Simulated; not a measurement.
# Rh2SnMn, PBE: a self-consistent calculation at fixed positions

Program: an electronic-structure code (development build), plane waves with its own PAW datasets. The cell is a known structure type with other elements put in, then strained and with its atoms displaced. It was generated, and needn't be a real material.

## Input

Lengths are in Å, energies in eV and positions fractional. Keys for the starting density, mixing and convergence are left out.

```yaml
crystal:
  lattice:
    - [0.074618, 3.152419, 2.95709]
    - [2.982921, -0.070146, 3.101853]
    - [2.966178, 3.280439, -0.053403]
  atoms:
    - { symbol: Rh, position: [0.230985, 0.230168, 0.273989] }
    - { symbol: Rh, position: [0.732348, 0.744933, 0.763696] }
    - { symbol: Sn, position: [0.509449, 0.490279, 0.492586] }
    - { symbol: Mn, position: [0.968907, 0.026557, 0.000977] }
kpoints:
  mp_grid: { grid: [5, 5, 5], shift: [0.0, 0.0, 0.0] }
magnetization:
  spin_polarized: false
scf:
  occupations: { method: fermi_dirac }
  lower_state_search: "off"
hamiltonian:
  pseudopotentials: { kind: paw }
  xc: pbe
basis:
  ecutwfc: 420
```

## Result

- Free energy: -22728.4950 eV per cell, -5682.1238 eV per atom (its zero depends on the PAW datasets)
- Energy extrapolated to zero smearing: -22728.3418 eV per cell
- Valence electrons: 63
- k-points at the start of the run: 63
- Spin: not polarised

Electrons near each atom are the smooth valence density's integral over a sphere (radii in Å: Rh 1.40, Sn 1.40, Mn 1.40). The spheres may overlap, only waves up to 11 Å⁻¹ are summed, and the values aren't ionic charges.

| Atom | Electrons |
|---|---|
| Rh 1 | 16.50 |
| Rh 2 | 16.46 |
| Sn 3 | 12.65 |
| Mn 4 | 14.62 |

Long-wave Fourier components of the smooth valence density, as its integral over the cell times exp(-iG·r), in electrons:

| h k l | d, Å | Re | Im |
|---|---|---|---|
| 0 1 0 | 3.634 | 3.11 | -2.41 |
| 0 0 1 | 3.602 | 1.34 | -0.42 |
| 1 1 1 | 3.536 | 1.71 | -0.23 |
| 1 0 0 | 3.418 | 2.10 | 2.73 |
| 1 0 1 | 3.246 | -3.40 | 2.03 |
| 1 1 0 | 3.051 | -2.55 | -3.90 |
| 0 1 1 | 2.936 | -3.02 | -0.06 |
| 0 1 -1 | 2.297 | 30.4 | 1.88 |
| 1 1 2 | 2.200 | 29.3 | 0.02 |
| 2 1 1 | 2.156 | 28.1 | 4.48 |
| 1 -1 0 | 2.156 | 28.0 | 2.71 |
| 1 2 1 | 2.149 | 28.3 | 1.73 |
| 1 0 -1 | 2.083 | 26.9 | 4.26 |
| 1 0 2 | 1.967 | 2.91 | 1.10 |

This state isn't known to be the ground state.
